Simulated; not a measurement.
# Li9Sm3Bi6, PBE: a self-consistent calculation at fixed positions

Program: an electronic-structure code (development build), plane waves with its own PAW datasets. The cell is a slab in vacuum. It was generated, and needn't be a real material.

## Input

Lengths are in Å, energies in eV and positions fractional. Keys for the starting density, mixing and convergence are left out.

```yaml
crystal:
  lattice:
    - [8.634893, 0.0, 0.0]
    - [1.216457, 4.447727, 0.0]
    - [0.0, 0.0, 22.100379]
  atoms:
    - { symbol: Li, position: [0.694064, 0.457234, 0.03402] }
    - { symbol: Li, position: [0.951711, 0.833853, 0.206376] }
    - { symbol: Li, position: [0.174726, 0.220214, 0.357947] }
    - { symbol: Li, position: [0.565698, 0.04005, 0.146172] }
    - { symbol: Li, position: [0.816791, 0.423353, 0.302779] }
    - { symbol: Li, position: [0.01123, 0.760882, 0.455959] }
    - { symbol: Li, position: [0.515715, 0.020996, 0.014134] }
    - { symbol: Li, position: [0.733161, 0.414931, 0.170402] }
    - { symbol: Li, position: [0.994968, 0.806336, 0.334581] }
    - { symbol: Sm, position: [0.14187, 0.194007, 0.10004] }
    - { symbol: Sm, position: [0.371541, 0.574376, 0.248791] }
    - { symbol: Sm, position: [0.598019, 0.027433, 0.410347] }
    - { symbol: Bi, position: [0.387716, 0.566682, 0.111878] }
    - { symbol: Bi, position: [0.628567, 0.998022, 0.265775] }
    - { symbol: Bi, position: [0.856634, 0.355564, 0.427217] }
    - { symbol: Bi, position: [0.873577, 0.884803, 0.08424] }
    - { symbol: Bi, position: [0.082525, 0.23138, 0.235156] }
    - { symbol: Bi, position: [0.321766, 0.659916, 0.400222] }
kpoints:
  mp_grid: { grid: [2, 4, 1], shift: [0.0, 0.5, 0.0] }
magnetization:
  spin_polarized: false
scf:
  occupations: { method: fermi_dirac }
  lower_state_search: "off"
hamiltonian:
  pseudopotentials: { kind: paw }
  xc: pbe
basis:
  ecutwfc: 420
```

## Result

- Free energy: -100950.0551 eV per cell, -5608.3364 eV per atom (its zero depends on the PAW datasets)
- Energy extrapolated to zero smearing: -100948.7786 eV per cell
- Valence electrons: 165
- k-points at the start of the run: 4
- Spin: not polarised

Electrons near each atom are the smooth valence density's integral over a sphere (radii in Å: Li 1.40, Sm 1.40, Bi 1.40). The spheres may overlap, only waves up to 11 Å⁻¹ are summed, and the values aren't ionic charges.

| Atom | Electrons |
|---|---|
| Li 1 | 2.51 |
| Li 2 | 2.91 |
| Li 3 | 2.74 |
| Li 4 | 2.84 |
| Li 5 | 2.79 |
| Li 6 | 2.66 |
| Li 7 | 2.36 |
| Li 8 | 2.56 |
| Li 9 | 2.56 |
| Sm 10 | 13.74 |
| Sm 11 | 13.69 |
| Sm 12 | 13.66 |
| Bi 13 | 13.05 |
| Bi 14 | 13.04 |
| Bi 15 | 13.02 |
| Bi 16 | 12.98 |
| Bi 17 | 13.09 |
| Bi 18 | 12.98 |

Long-wave Fourier components of the smooth valence density, as its integral over the cell times exp(-iG·r), in electrons:

| h k l | d, Å | Re | Im |
|---|---|---|---|
| 0 0 1 | 22.100 | 0.88 | -112 |
| 0 0 2 | 11.050 | -10.7 | -2.30 |
| 1 0 0 | 8.329 | -4.42 | -3.51 |
| 1 0 1 | 7.794 | -0.46 | -4.62 |
| 1 0 -1 | 7.794 | 14.7 | -15.0 |
| 0 0 3 | 7.367 | -5.37 | -41.6 |
| 1 0 2 | 6.651 | -5.76 | -0.16 |
| 1 0 -2 | 6.651 | 18.6 | 23.0 |
| 0 0 4 | 5.525 | -14.2 | 6.77 |
| 1 0 3 | 5.518 | -2.99 | 0.36 |
| 1 0 -3 | 5.518 | -11.3 | 10.6 |
| 1 0 4 | 4.604 | -3.79 | 3.37 |
| 1 0 -4 | 4.604 | 2.77 | 12.6 |
| 0 1 0 | 4.448 | 3.48 | -5.63 |

This state isn't known to be the ground state.
